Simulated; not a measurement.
# Se8Sb2Sc3Na, a composed functional: a self-consistent calculation at fixed positions

Program: an electronic-structure code (development build), plane waves with its own PAW datasets. The cell is a known structure type with other elements put in, at an estimated volume. It was generated, and needn't be a real material.

## Input

Lengths are in Å, energies in eV and positions fractional. Keys for the starting density, mixing and convergence are left out.

```yaml
crystal:
  lattice:
    - [8.044316, 0.0, 0.0]
    - [-4.022158, 6.966583, 0.0]
    - [0.0, 0.0, 6.483402]
  atoms:
    - { symbol: Se, position: [0.33333, 0.66667, 0.76685] }
    - { symbol: Se, position: [0.66667, 0.33333, 0.23315] }
    - { symbol: Se, position: [0.65026, 0.82513, 0.23565] }
    - { symbol: Se, position: [0.17487, 0.82513, 0.23565] }
    - { symbol: Se, position: [0.17487, 0.34974, 0.23565] }
    - { symbol: Se, position: [0.82513, 0.65026, 0.76435] }
    - { symbol: Se, position: [0.82513, 0.17487, 0.76435] }
    - { symbol: Se, position: [0.34974, 0.17487, 0.76435] }
    - { symbol: Sb, position: [0.33333, 0.66667, 0.39265] }
    - { symbol: Sb, position: [0.66667, 0.33333, 0.60735] }
    - { symbol: Sc, position: [0.5, 0.0, 0.0] }
    - { symbol: Sc, position: [0.0, 0.5, 0.0] }
    - { symbol: Sc, position: [0.5, 0.5, 0.0] }
    - { symbol: Na, position: [0.0, 0.0, 0.5] }
kpoints:
  mp_grid: { grid: [3, 3, 3], shift: [0.0, 0.0, 0.0] }
magnetization:
  spin_polarized: false
scf:
  occupations: { method: fermi_dirac }
  lower_state_search: "off"
hamiltonian:
  pseudopotentials: { kind: paw }
  xc: { exchange: rpbe, correlation: lda }
basis:
  ecutwfc: 420
```

## Result

- Free energy: -65208.3961 eV per cell, -4657.7426 eV per atom (its zero depends on the PAW datasets)
- Energy extrapolated to zero smearing: -65208.3434 eV per cell
- Valence electrons: 200
- k-points at the start of the run: 7
- Spin: not polarised

Electrons near each atom are the smooth valence density's integral over a sphere (radii in Å: Se 1.40, Sb 1.40, Sc 1.40, Na 1.40). The spheres may overlap, only waves up to 11 Å⁻¹ are summed, and the values aren't ionic charges.

| Atom | Electrons |
|---|---|
| Se 1 | 15.29 |
| Se 2 | 15.29 |
| Se 3 | 15.24 |
| Se 4 | 15.24 |
| Se 5 | 15.24 |
| Se 6 | 15.24 |
| Se 7 | 15.24 |
| Se 8 | 15.24 |
| Sb 9 | 13.44 |
| Sb 10 | 13.44 |
| Sc 11 | 9.53 |
| Sc 12 | 9.53 |
| Sc 13 | 9.53 |
| Na 14 | 8.22 |

Long-wave Fourier components of the smooth valence density, as its integral over the cell times exp(-iG·r), in electrons:

| h k l | d, Å | Re | Im |
|---|---|---|---|
| 0 1 0 | 6.967 | -19.8 | 0.00 |
| 1 0 0 | 6.967 | -19.8 | 0.00 |
| 1 -1 0 | 6.967 | -19.8 | 0.00 |
| 0 0 1 | 6.483 | 10.9 | 0.00 |
| 0 1 1 | 4.746 | 7.78 | 0.00 |
| 0 1 -1 | 4.746 | -23.2 | 0.00 |
| 1 0 1 | 4.746 | -23.2 | 0.00 |
| 1 0 -1 | 4.746 | 7.78 | 0.00 |
| 1 -1 1 | 4.746 | 7.78 | 0.00 |
| 1 -1 -1 | 4.746 | -23.2 | 0.00 |
| 1 1 0 | 4.022 | 21.7 | 0.00 |
| 1 -2 0 | 4.022 | 21.7 | 0.00 |
| 2 -1 0 | 4.022 | 21.7 | 0.00 |
| 0 2 0 | 3.483 | -29.3 | 0.00 |

This state isn't known to be the ground state.
